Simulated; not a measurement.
# Ba2CaWO6, a composed functional: a self-consistent calculation at fixed positions

Program: an electronic-structure code (development build), plane waves with its own PAW datasets. The cell is a slab in vacuum. It was generated, and needn't be a real material.

## Input

Lengths are in Å, energies in eV and positions fractional. Keys for the starting density, mixing and convergence are left out.

```yaml
crystal:
  lattice:
    - [5.774326, 0.0, 0.0]
    - [2.864421, -5.018848, 0.0]
    - [0.0, 0.0, 17.165218]
  atoms:
    - { symbol: Ba, position: [0.837156, 0.741725, 0.037578] }
    - { symbol: Ba, position: [0.466287, 0.461056, 0.178474] }
    - { symbol: Ca, position: [0.119431, 0.138776, 0.097258] }
    - { symbol: W, position: [0.738126, 0.845664, 0.244096] }
    - { symbol: O, position: [0.33668, 0.753346, 0.027058] }
    - { symbol: O, position: [0.9549, 0.484747, 0.178888] }
    - { symbol: O, position: [0.47614, 0.964814, 0.169229] }
    - { symbol: O, position: [0.28933, 0.291952, 0.018166] }
    - { symbol: O, position: [0.771826, 0.285495, 0.031102] }
    - { symbol: O, position: [0.979907, 0.9258, 0.180505] }
kpoints:
  mp_grid: { grid: [4, 4, 1], shift: [0.5, 0.5, 0.0] }
magnetization:
  spin_polarized: false
scf:
  occupations: { method: fermi_dirac }
  lower_state_search: "off"
hamiltonian:
  pseudopotentials: { kind: paw }
  xc:
    exchange: { pbe: { weight: 1.0, kappa: 0.623, mu: 0.1853 } }
    correlation: pbesol
basis:
  ecutwfc: 420
```

## Result

- Free energy: -27387.0112 eV per cell, -2738.7011 eV per atom (its zero depends on the PAW datasets)
- Energy extrapolated to zero smearing: -27386.7662 eV per cell
- Valence electrons: 80
- k-points at the start of the run: 8
- Spin: not polarised

Electrons near each atom are the smooth valence density's integral over a sphere (radii in Å: Ba 1.40, Ca 1.40, W 1.40, O 0.95). The spheres may overlap, only waves up to 11 Å⁻¹ are summed, and the values aren't ionic charges.

| Atom | Electrons |
|---|---|
| Ba 1 | 7.36 |
| Ba 2 | 7.36 |
| Ca 3 | 9.11 |
| W 4 | 12.55 |
| O 5 | 5.35 |
| O 6 | 5.56 |
| O 7 | 5.69 |
| O 8 | 5.39 |
| O 9 | 5.40 |
| O 10 | 5.59 |

Long-wave Fourier components of the smooth valence density, as the integral over the cell of the density times exp(-iG·r), in electrons:

| h k l | d, Å | Re | Im |
|---|---|---|---|
| 0 0 1 | 17.165 | 47.8 | -48.8 |
| 0 0 2 | 8.583 | -0.82 | -39.5 |
| 0 0 3 | 5.722 | -6.49 | -4.62 |
| 0 1 0 | 5.019 | 6.65 | 5.32 |
| 1 0 0 | 5.015 | 3.85 | 6.22 |
| 1 1 0 | 4.995 | -10.0 | 0.16 |
| 0 1 1 | 4.817 | 8.31 | -9.86 |
| 0 1 -1 | 4.817 | -6.31 | 4.07 |
| 1 0 1 | 4.814 | 12.1 | -5.70 |
| 1 0 -1 | 4.814 | -4.93 | -1.10 |
| 1 1 1 | 4.796 | 1.24 | 4.50 |
| 1 1 -1 | 4.796 | -3.90 | -13.8 |
| 0 1 2 | 4.332 | -7.51 | -14.1 |
| 0 1 -2 | 4.332 | -3.63 | -7.17 |

This state isn't known to be the ground state.
